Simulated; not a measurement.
# Ho2S4Rb2Se, PBE: a self-consistent calculation at fixed positions

Program: an electronic-structure code (development build), plane waves with its own PAW datasets. The cell is a crystal's, with a point defect. It was generated, and needn't be a real material.

## Input

Lengths are in Å, energies in eV and positions fractional. Keys for the starting density, mixing and convergence are left out.

```yaml
crystal:
  lattice:
    - [6.329349, 3.645301, 0.027306]
    - [-2.13199, 3.683765, -0.01459]
    - [2.149295, 1.206136, 7.983938]
  atoms:
    - { symbol: Ho, position: [0.009549, 0.539196, 0.487267] }
    - { symbol: Ho, position: [0.477622, 0.991674, 0.508925] }
    - { symbol: S, position: [0.258727, 0.462219, 0.693797] }
    - { symbol: S, position: [0.766312, 0.036048, 0.6938] }
    - { symbol: S, position: [0.225302, 0.02249, 0.308387] }
    - { symbol: S, position: [0.755593, 0.529287, 0.315411] }
    - { symbol: Rb, position: [0.010371, 0.003517, 0.977496] }
    - { symbol: Rb, position: [0.510862, 0.458633, 0.024678] }
    - { symbol: Se, position: [0.596952, 0.553428, 0.625878] }
kpoints:
  mp_grid: { grid: [3, 4, 3], shift: [0.5, 0.5, 0.0] }
magnetization:
  spin_polarized: false
scf:
  occupations: { method: fermi_dirac }
  lower_state_search: "off"
hamiltonian:
  pseudopotentials: { kind: paw }
  xc: pbe
basis:
  ecutwfc: 420
```

## Result

- Free energy: -38255.5844 eV per cell, -4250.6205 eV per atom (its zero depends on the PAW datasets)
- Energy extrapolated to zero smearing: -38254.9557 eV per cell
- Valence electrons: 100
- k-points at the start of the run: 18
- Spin: not polarised

Electrons near each atom are the smooth valence density's integral over a sphere (radii in Å: Ho 1.40, S 1.32, Rb 1.40, Se 1.40). The spheres may overlap, only waves up to 11 Å⁻¹ are summed, and the values aren't ionic charges.

| Atom | Electrons |
|---|---|
| Ho 1 | 18.93 |
| Ho 2 | 19.15 |
| S 3 | 5.38 |
| S 4 | 5.31 |
| S 5 | 5.33 |
| S 6 | 5.32 |
| Rb 7 | 7.47 |
| Rb 8 | 7.48 |
| Se 9 | 15.36 |

Long-wave Fourier components of the smooth valence density, as its integral over the cell times exp(-iG·r), in electrons:

| h k l | d, Å | Re | Im |
|---|---|---|---|
| 0 0 1 | 7.974 | -41.7 | 10.1 |
| 1 0 0 | 6.971 | -10.6 | 4.64 |
| 1 0 1 | 6.254 | 2.03 | -11.8 |
| 1 0 -1 | 4.611 | 12.6 | 6.70 |
| 0 1 0 | 4.256 | -11.3 | 5.78 |
| 1 0 2 | 4.016 | 6.50 | 15.4 |
| 0 0 2 | 3.987 | 30.4 | -11.5 |
| 0 1 -1 | 3.766 | 9.04 | -3.64 |
| 0 1 1 | 3.744 | 6.77 | -13.1 |
| 1 1 0 | 3.633 | -12.4 | -7.84 |
| 1 -1 0 | 3.633 | -6.25 | -9.30 |
| 2 0 1 | 3.614 | -11.6 | 6.52 |
| 1 -1 1 | 3.527 | 20.0 | 12.3 |
| 1 1 1 | 3.510 | 29.1 | 12.2 |

This state isn't known to be the ground state.
